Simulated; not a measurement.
# Ga2MnCo, r2SCAN: a self-consistent calculation at fixed positions

Program: an electronic-structure code (development build), plane waves with its own PAW datasets. The cell is disordered. It was generated, and needn't be a real material.

## Input

Lengths are in Å, energies in eV and positions fractional. Keys for the starting density, mixing and convergence are left out.

```yaml
crystal:
  lattice:
    - [3.760193, 0.156721, -0.567823]
    - [0.354138, 4.06329, 0.341284]
    - [0.046227, 0.304416, 3.419334]
  atoms:
    - { symbol: Ga, position: [0.108289, 0.228649, 0.91655] }
    - { symbol: Ga, position: [0.520289, 0.149079, 0.488752] }
    - { symbol: Mn, position: [0.070922, 0.783392, 0.546947] }
    - { symbol: Co, position: [0.636103, 0.608013, 0.041842] }
kpoints:
  mp_grid: { grid: [5, 5, 5], shift: [0.0, 0.0, 0.0] }
magnetization:
  spin_polarized: false
scf:
  occupations: { method: fermi_dirac }
  lower_state_search: "off"
hamiltonian:
  pseudopotentials: { kind: paw }
  xc: r2scan
basis:
  ecutwfc: 500
```

## Result

- Free energy: -16613.2701 eV per cell, -4153.3175 eV per atom (its zero depends on the PAW datasets)
- Energy extrapolated to zero smearing: -16613.1854 eV per cell
- Valence electrons: 58
- k-points at the start of the run: 63
- Spin: not polarised

Electrons near each atom are the smooth valence density's integral over a sphere (radii in Å: Ga 1.40, Mn 1.40, Co 1.39). The spheres may overlap, only waves up to 11 Å⁻¹ are summed, and the values aren't ionic charges.

| Atom | Electrons |
|---|---|
| Ga 1 | 12.70 |
| Ga 2 | 12.66 |
| Mn 3 | 14.83 |
| Co 4 | 16.78 |

Long-wave Fourier components of the smooth valence density, as its integral over the cell times exp(-iG·r), in electrons:

| h k l | d, Å | Re | Im |
|---|---|---|---|
| 0 1 0 | 3.992 | -1.01 | 2.05 |
| 1 0 0 | 3.736 | -0.68 | 0.37 |
| 0 0 1 | 3.341 | 0.94 | 3.95 |
| 1 1 0 | 2.941 | -2.27 | -4.19 |
| 0 1 1 | 2.842 | -12.6 | 0.85 |
| 1 0 -1 | 2.707 | -8.06 | -1.62 |
| 1 -1 0 | 2.555 | 9.53 | -11.4 |
| 0 1 -1 | 2.352 | -16.4 | -4.90 |
| 1 0 1 | 2.319 | 4.36 | 13.9 |
| 1 -1 -1 | 2.297 | 23.3 | 16.3 |
| 1 1 1 | 2.228 | -5.13 | -28.8 |
| 1 1 -1 | 2.188 | -3.22 | -27.7 |
| 0 2 0 | 1.996 | -13.4 | -14.7 |
| 0 2 1 | 1.878 | 1.72 | -11.8 |

This state isn't known to be the ground state.
